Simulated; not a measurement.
# Br8Pa2, RPBE: a self-consistent calculation at fixed positions

Program: an electronic-structure code (development build), plane waves with its own PAW datasets. The cell is a crystal's, with a point defect. It was generated, and needn't be a real material.

## Input

Lengths are in Å, energies in eV and positions fractional. Keys for the starting density, mixing and convergence are left out.

```yaml
crystal:
  lattice:
    - [-4.410103, 4.448949, 4.052313]
    - [4.404189, -4.483464, 4.084031]
    - [4.472342, 4.545703, -4.090589]
  atoms:
    - { symbol: Br, position: [0.377005, 0.802599, 0.543828] }
    - { symbol: Br, position: [0.819046, 0.775791, 0.435324] }
    - { symbol: Br, position: [0.750319, 0.796423, 0.939144] }
    - { symbol: Br, position: [0.800828, 0.367701, 0.055737] }
    - { symbol: Br, position: [0.656726, 0.238236, 0.465975] }
    - { symbol: Br, position: [0.178639, 0.650219, 0.945035] }
    - { symbol: Pa, position: [0.263987, 0.203765, 0.07367] }
    - { symbol: Br, position: [0.212106, 0.25973, 0.581132] }
    - { symbol: Pa, position: [0.095355, 0.854542, 0.251873] }
    - { symbol: Br, position: [0.870487, 0.142364, 0.754683] }
kpoints:
  mp_grid: { grid: [3, 3, 3], shift: [0.5, 0.5, 0.0] }
magnetization:
  spin_polarized: false
scf:
  occupations: { method: gaussian, width: 0.0469 }
  lower_state_search: "off"
hamiltonian:
  pseudopotentials: { kind: paw }
  xc: rpbe
basis:
  ecutwfc: 420
```

## Result

- Free energy: -49654.6781 eV per cell, -4965.4678 eV per atom (its zero depends on the PAW datasets)
- Energy extrapolated to zero smearing: -49654.6685 eV per cell
- Valence electrons: 82
- k-points at the start of the run: 14
- Spin: not polarised

Electrons near each atom are the smooth valence density's integral over a sphere (radii in Å: Br 1.40, Pa 1.40). The spheres may overlap, only waves up to 11 Å⁻¹ are summed, and the values aren't ionic charges.

| Atom | Electrons |
|---|---|
| Br 1 | 6.10 |
| Br 2 | 6.11 |
| Br 3 | 6.09 |
| Br 4 | 6.08 |
| Br 5 | 6.02 |
| Br 6 | 6.10 |
| Pa 7 | 9.56 |
| Br 8 | 6.08 |
| Pa 9 | 9.70 |
| Br 10 | 6.10 |

Long-wave Fourier components of the smooth valence density, as its integral over the cell times exp(-iG·r), in electrons:

| h k l | d, Å | Re | Im |
|---|---|---|---|
| 0 0 1 | 6.362 | 3.26 | -5.66 |
| 1 -1 0 | 6.274 | 4.15 | -7.67 |
| 0 1 -1 | 6.059 | -10.6 | 0.40 |
| 1 0 0 | 6.008 | 11.8 | -4.36 |
| 1 0 -1 | 6.002 | 12.4 | 0.80 |
| 0 1 0 | 5.994 | 9.53 | -0.36 |
| 1 -1 1 | 4.497 | -15.4 | -4.33 |
| 1 -1 -1 | 4.438 | 19.6 | 0.57 |
| 1 1 -1 | 4.068 | -5.75 | 1.22 |
| 0 1 -2 | 3.626 | 6.91 | -2.17 |
| 1 0 1 | 3.603 | 1.50 | -4.65 |
| 1 0 -2 | 3.598 | 3.36 | -1.14 |
| 1 -2 1 | 3.592 | 1.33 | 1.95 |
| 0 1 1 | 3.584 | -0.06 | -3.67 |

This state isn't known to be the ground state.
